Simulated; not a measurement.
# Mg8O8, PBE +U: a self-consistent calculation at fixed positions

Program: an electronic-structure code (development build), plane waves with its own PAW datasets. The cell is a crystal's, with a point defect. It was generated, and needn't be a real material.

## Input

Lengths are in Å, energies in eV and positions fractional. Keys for the starting density, mixing and convergence are left out.

```yaml
crystal:
  lattice:
    - [0.0, 4.17040495, 4.17040495]
    - [4.17040495, 0.0, 4.17040495]
    - [4.17040495, 4.17040495, 0.0]
  atoms:
    - { symbol: Mg, position: [0.0, 0.0, 0.0] }
    - { symbol: Mg, position: [0.014053238, 0.014053238, 0.485946762] }
    - { symbol: Mg, position: [0.014053238, 0.485946762, 0.014053238] }
    - { symbol: Mg, position: [0.014053238, 0.485946762, 0.485946762] }
    - { symbol: Mg, position: [0.485946762, 0.014053238, 0.014053238] }
    - { symbol: Mg, position: [0.485946762, 0.014053238, 0.485946762] }
    - { symbol: Mg, position: [0.485946762, 0.485946762, 0.014053238] }
    - { symbol: Mg, position: [0.5, 0.5, 0.5] }
    - { symbol: O, position: [0.25, 0.25, 0.25] }
    - { symbol: O, position: [0.25, 0.25, 0.75] }
    - { symbol: O, position: [0.25, 0.75, 0.25] }
    - { symbol: O, position: [0.25, 0.75, 0.75] }
    - { symbol: O, position: [0.75, 0.25, 0.25] }
    - { symbol: O, position: [0.75, 0.25, 0.75] }
    - { symbol: O, position: [0.75, 0.75, 0.25] }
    - { symbol: O, position: [0.75, 0.75, 0.75], spin: 1.0 }
kpoints:
  mp_grid: { grid: [4, 4, 4], shift: [0.0, 0.0, 0.0] }
magnetization:
  spin_polarized: true
scf:
  occupations: { method: fermi_dirac }
hamiltonian:
  pseudopotentials: { kind: paw }
  xc: pbe
  hubbard:
    projectors: all-electron-ortho-atomic
    sites: [{ species: O, l: p, u_eff: 6.9 }]
basis:
  ecutwfc: 420
total_charge: 1
```

## Result

- Free energy: -19948.7095 eV per cell, -1246.7943 eV per atom (its zero depends on the PAW datasets)
- Energy extrapolated to zero smearing: -19948.7095 eV per cell
- Valence electrons: 127
- k-points at the start of the run: 36 (the crystal's symmetry wasn't imposed)
- Spin: collinear
- Total spin moment of the cell: about 1.0 μB

Electrons near each atom are the smooth valence density's integral over a sphere (radii in Å: Mg 1.40, O 0.95). The spheres may overlap, only waves up to 11 Å⁻¹ are summed, and the values aren't ionic charges. The spin moments are the program's own, from other spheres that don't overlap.

| Atom | Electrons | Spin moment, μB |
|---|---|---|
| Mg 1 | 9.78 | 0.00 |
| Mg 2 | 9.83 | 0.00 |
| Mg 3 | 9.83 | 0.00 |
| Mg 4 | 9.79 | 0.00 |
| Mg 5 | 9.79 | 0.00 |
| Mg 6 | 9.83 | 0.00 |
| Mg 7 | 9.83 | 0.00 |
| Mg 8 | 9.78 | 0.00 |
| O 9 | 5.98 | 0.00 |
| O 10 | 5.87 | 0.02 |
| O 11 | 5.87 | 0.02 |
| O 12 | 5.87 | 0.00 |
| O 13 | 5.87 | 0.00 |
| O 14 | 5.87 | 0.02 |
| O 15 | 5.87 | 0.02 |
| O 16 | 5.53 | 0.81 |

Long-wave Fourier components of the smooth valence density, as its integral over the cell times exp(-iG·r), in electrons:

| h k l | d, Å | Re | Im |
|---|---|---|---|
| 0 0 1 | 4.816 | 0.00 | -4.70 |
| 0 1 0 | 4.816 | 0.00 | -4.70 |
| 1 0 0 | 4.816 | 0.00 | -4.70 |
| 1 1 1 | 4.816 | 0.00 | 4.70 |
| 1 0 1 | 4.170 | 0.21 | 0.00 |
| 1 1 0 | 4.170 | 0.21 | 0.00 |
| 0 1 -1 | 2.949 | 0.11 | 0.00 |
| 1 0 -1 | 2.949 | 0.24 | 0.00 |
| 1 1 2 | 2.949 | 0.24 | 0.00 |
| 1 2 1 | 2.949 | 0.24 | 0.00 |
| 1 -1 0 | 2.949 | 0.24 | 0.00 |
| 2 1 1 | 2.949 | 0.11 | 0.00 |
| 0 1 2 | 2.515 | 0.00 | -1.07 |
| 0 2 1 | 2.515 | 0.00 | -1.07 |

This state isn't known to be the ground state.
